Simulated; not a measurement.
# Si2Se2Hf2, PBE: a self-consistent calculation at fixed positions

Program: an electronic-structure code (development build), plane waves with its own PAW datasets. The cell is a known structure type with other elements put in, then strained and with its atoms displaced. It was generated, and needn't be a real material.

## Input

Lengths are in Å, energies in eV and positions fractional. Keys for the starting density, mixing and convergence are left out.

```yaml
crystal:
  lattice:
    - [3.680652, 0.012597, -0.017336]
    - [0.012597, 3.67511, -0.00244]
    - [-0.0394, -0.005546, 8.370788]
  atoms:
    - { symbol: Si, position: [0.006489, 0.998231, 0.029947] }
    - { symbol: Si, position: [0.36946, 0.480586, 0.998493] }
    - { symbol: Se, position: [0.907074, 0.588905, 0.607495] }
    - { symbol: Se, position: [0.466483, 0.997697, 0.361899] }
    - { symbol: Hf, position: [0.026436, 0.492657, 0.251717] }
    - { symbol: Hf, position: [0.505379, 0.987776, 0.748514] }
kpoints:
  mp_grid: { grid: [5, 5, 2], shift: [0.5, 0.5, 0.0] }
magnetization:
  spin_polarized: false
scf:
  occupations: { method: fermi_dirac, width: 0.0293 }
  lower_state_search: "off"
hamiltonian:
  pseudopotentials: { kind: paw }
  xc: pbe
basis:
  ecutwfc: 420
```

## Result

- Free energy: -43656.0781 eV per cell, -7276.0130 eV per atom (its zero depends on the PAW datasets)
- Energy extrapolated to zero smearing: -43656.0778 eV per cell
- Valence electrons: 92
- k-points at the start of the run: 26
- Spin: not polarised

Electrons near each atom are the smooth valence density's integral over a sphere (radii in Å: Si 1.40, Se 1.40, Hf 1.40). The spheres may overlap, only waves up to 11 Å⁻¹ are summed, and the values aren't ionic charges.

| Atom | Electrons |
|---|---|
| Si 1 | 3.72 |
| Si 2 | 3.72 |
| Se 3 | 15.24 |
| Se 4 | 15.23 |
| Hf 5 | 24.20 |
| Hf 6 | 23.95 |

Long-wave Fourier components of the smooth valence density, as its integral over the cell times exp(-iG·r), in electrons:

| h k l | d, Å | Re | Im |
|---|---|---|---|
| 0 0 1 | 8.370 | -15.2 | -2.71 |
| 0 0 2 | 4.185 | -36.6 | -0.57 |
| 1 0 0 | 3.680 | -1.40 | 0.22 |
| 0 1 0 | 3.675 | 1.77 | 7.08 |
| 1 0 -1 | 3.381 | 9.96 | 17.9 |
| 0 1 -1 | 3.367 | 6.26 | -26.9 |
| 0 1 1 | 3.363 | -5.90 | 16.6 |
| 1 0 1 | 3.357 | -9.48 | -27.0 |
| 0 0 3 | 2.790 | 15.8 | 3.60 |
| 1 0 -2 | 2.777 | -3.84 | 21.3 |
| 0 1 -2 | 2.763 | -8.83 | -17.3 |
| 0 1 2 | 2.760 | 1.75 | 18.4 |
| 1 0 2 | 2.751 | 11.7 | -15.0 |
| 1 1 0 | 2.610 | -49.7 | -0.67 |

This state isn't known to be the ground state.
